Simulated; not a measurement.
# Ir3Y, r2SCAN: a self-consistent calculation at fixed positions

Program: an electronic-structure code (development build), plane waves with its own PAW datasets. The cell is a crystal's, with a point defect. It was generated, and needn't be a real material.

## Input

Lengths are in Å, energies in eV and positions fractional. Keys for the starting density, mixing and convergence are left out.

```yaml
crystal:
  lattice:
    - [4.262308, 0.068455, 0.048834]
    - [0.068455, 4.151535, -0.144103]
    - [0.048834, -0.144103, 4.173935]
  atoms:
    - { symbol: Ir, position: [0.0322, 0.005149, 0.005537] }
    - { symbol: "Y", position: [0.029814, 0.502167, 0.48235] }
    - { symbol: Ir, position: [0.478258, 0.015041, 0.484265] }
    - { symbol: Ir, position: [0.505447, 0.507513, 0.004073] }
kpoints:
  mp_grid: { grid: [4, 4, 4], shift: [0.0, 0.5, 0.5] }
magnetization:
  spin_polarized: false
scf:
  occupations: { method: fermi_dirac }
  lower_state_search: "off"
hamiltonian:
  pseudopotentials: { kind: paw }
  xc: r2scan
basis:
  ecutwfc: 500
```

## Result

- Free energy: -39706.7925 eV per cell, -9926.6981 eV per atom (its zero depends on the PAW datasets)
- Energy extrapolated to zero smearing: -39706.7194 eV per cell
- Valence electrons: 62
- k-points at the start of the run: 32
- Spin: not polarised

Electrons near each atom are the smooth valence density's integral over a sphere (radii in Å: Ir 1.40, Y 1.40). The spheres may overlap, only waves up to 11 Å⁻¹ are summed, and the values aren't ionic charges.

| Atom | Electrons |
|---|---|
| Ir 1 | 15.85 |
| Y 2 | 9.10 |
| Ir 3 | 15.85 |
| Ir 4 | 15.82 |

Long-wave Fourier components of the smooth valence density, as its integral over the cell times exp(-iG·r), in electrons:

| h k l | d, Å | Re | Im |
|---|---|---|---|
| 1 0 0 | 4.260 | -5.84 | -5.31 |
| 0 0 1 | 4.165 | 5.64 | -2.85 |
| 0 1 0 | 4.142 | 5.48 | -0.92 |
| 0 1 -1 | 3.045 | -4.61 | 1.53 |
| 1 1 0 | 3.021 | 4.54 | -2.51 |
| 1 0 1 | 3.016 | 4.21 | 1.00 |
| 1 0 -1 | 2.942 | 4.73 | 0.36 |
| 1 -1 0 | 2.921 | 4.81 | -2.85 |
| 0 1 1 | 2.840 | -4.54 | 0.51 |
| 1 1 -1 | 2.485 | 27.7 | -3.73 |
| 1 -1 1 | 2.470 | 27.2 | 0.61 |
| 1 1 1 | 2.408 | 26.4 | -2.12 |
| 1 -1 -1 | 2.320 | 25.1 | -0.74 |
| 2 0 0 | 2.130 | 21.2 | -2.43 |

This state isn't known to be the ground state.
